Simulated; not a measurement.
# Ni2SnV, a composed functional: a self-consistent calculation at fixed positions

Program: an electronic-structure code (development build), plane waves with its own PAW datasets. The cell matches entry 1522212 of the Crystallography Open Database, at 1.037 times its volume per atom.

## Input

Lengths are in Å, energies in eV and positions fractional. Keys for the starting density, mixing and convergence are left out.

```yaml
crystal:
  lattice:
    - [0.0, 3.054513, 3.054513]
    - [3.054513, 0.0, 3.054513]
    - [3.054513, 3.054513, 0.0]
  atoms:
    - { symbol: Ni, position: [0.25, 0.25, 0.25], spin: -2.0 }
    - { symbol: Ni, position: [0.75, 0.75, 0.75], spin: -2.0 }
    - { symbol: Sn, position: [0.0, 0.0, 0.0] }
    - { symbol: V, position: [0.5, 0.5, 0.5], spin: 2.0 }
kpoints:
  mp_grid: { grid: [5, 5, 5], shift: [0, 0, 0] }
magnetization:
  spin_polarized: true
scf:
  occupations: { method: fermi_dirac, width: 0.1151 }
hamiltonian:
  pseudopotentials: { kind: paw }
  xc:
    exchange: pbe
    correlation: pbe
    exx: [{ coeff: 0.315, omega: 0.467 }, { coeff: 0.123 }]
basis:
  ecutwfc: 420
```

## Result

- Free energy: -20615.8152 eV per cell, -5153.9538 eV per atom (its zero depends on the PAW datasets)
- Energy extrapolated to zero smearing: -20615.7979 eV per cell
- Valence electrons: 63
- k-points at the start of the run: 10
- Spin: collinear
- Total spin moment of the cell: about 3.8 μB

Electrons near each atom are the smooth valence density's integral over a sphere (radii in Å: Ni 1.38, Sn 1.40, V 1.40). The spheres may overlap, only waves up to 11 Å⁻¹ are summed, and the values aren't ionic charges. The spin moments are the program's own, from other spheres that don't overlap.

| Atom | Electrons | Spin moment, μB |
|---|---|---|
| Ni 1 | 17.74 | 0.81 |
| Ni 2 | 17.74 | 0.81 |
| Sn 3 | 12.59 | -0.01 |
| V 4 | 12.15 | 2.15 |

Long-wave Fourier components of the smooth valence density, as its integral over the cell times exp(-iG·r), in electrons:

| h k l | d, Å | Re | Im |
|---|---|---|---|
| 0 1 1 | 3.054 | -10.9 | 0.00 |
| 1 0 1 | 3.054 | -10.9 | 0.00 |
| 1 1 0 | 3.054 | -10.8 | 0.00 |
| 1 -1 0 | 2.160 | 34.4 | 0.00 |
| 0 1 -1 | 2.160 | 34.3 | 0.00 |
| 1 0 -1 | 2.160 | 34.3 | 0.00 |
| 1 2 1 | 2.160 | 34.3 | 0.00 |
| 2 1 1 | 2.160 | 34.3 | 0.00 |
| 1 1 2 | 2.160 | 34.4 | 0.00 |
| 0 1 2 | 1.842 | -0.55 | 0.00 |
| 0 2 1 | 1.842 | -0.53 | 0.00 |
| 1 0 2 | 1.842 | -0.54 | 0.00 |
| 1 2 0 | 1.842 | -0.55 | 0.00 |
| 1 -1 1 | 1.842 | -0.54 | 0.00 |

This state isn't known to be the ground state.
